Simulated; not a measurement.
# SrGaHSn, r2SCAN: a self-consistent calculation at fixed positions

Program: an electronic-structure code (development build), plane waves with its own PAW datasets. The cell is a known structure type with other elements put in, then strained and with its atoms displaced. It was generated, and needn't be a real material.

## Input

Lengths are in Å, energies in eV and positions fractional. Keys for the starting density, mixing and convergence are left out.

```yaml
crystal:
  lattice:
    - [2.169955, 3.733935, -0.000665]
    - [-2.196023, 3.748985, -0.0073]
    - [0.007925, -0.005493, 5.202763]
  atoms:
    - { symbol: Sr, position: [0.004782, 0.006028, 0.992576] }
    - { symbol: Ga, position: [0.660704, 0.668453, 0.553503] }
    - { symbol: H, position: [0.68269, 0.660457, 0.920603] }
    - { symbol: Sn, position: [0.335236, 0.341217, 0.455862] }
kpoints:
  mp_grid: { grid: [5, 5, 4], shift: [0.0, 0.0, 0.0] }
magnetization:
  spin_polarized: false
scf:
  occupations: { method: fermi_dirac }
  lower_state_search: "off"
hamiltonian:
  pseudopotentials: { kind: paw }
  xc: r2scan
basis:
  ecutwfc: 500
```

## Result

- Free energy: -13401.9535 eV per cell, -3350.4884 eV per atom (its zero depends on the PAW datasets)
- Energy extrapolated to zero smearing: -13401.9525 eV per cell
- Valence electrons: 38
- k-points at the start of the run: 51
- Spin: not polarised

Electrons near each atom are the smooth valence density's integral over a sphere (radii in Å: Sr 1.40, Ga 1.40, H 0.66, Sn 1.40). The spheres may overlap, only waves up to 11 Å⁻¹ are summed, and the values aren't ionic charges.

| Atom | Electrons |
|---|---|
| Sr 1 | 8.01 |
| Ga 2 | 12.21 |
| H 3 | 0.65 |
| Sn 4 | 12.53 |

Long-wave Fourier components of the smooth valence density, as its integral over the cell times exp(-iG·r), in electrons:

| h k l | d, Å | Re | Im |
|---|---|---|---|
| 0 0 1 | 5.203 | -13.6 | 1.35 |
| 0 1 0 | 3.782 | -4.99 | 1.11 |
| 1 0 0 | 3.760 | -4.99 | 0.77 |
| 1 1 0 | 3.741 | -3.94 | -1.26 |
| 0 1 -1 | 3.065 | 17.8 | -0.25 |
| 0 1 1 | 3.054 | 8.04 | -0.65 |
| 1 0 1 | 3.050 | 8.23 | -0.36 |
| 1 0 -1 | 3.045 | 17.9 | 0.35 |
| 1 1 -1 | 3.041 | 6.94 | -0.01 |
| 1 1 1 | 3.034 | 17.0 | -0.78 |
| 0 0 2 | 2.601 | 16.8 | -0.59 |
| 1 -1 0 | 2.183 | 16.5 | 0.52 |
| 1 2 0 | 2.172 | 16.3 | -0.83 |
| 2 1 0 | 2.159 | 16.2 | -0.31 |

This state isn't known to be the ground state.
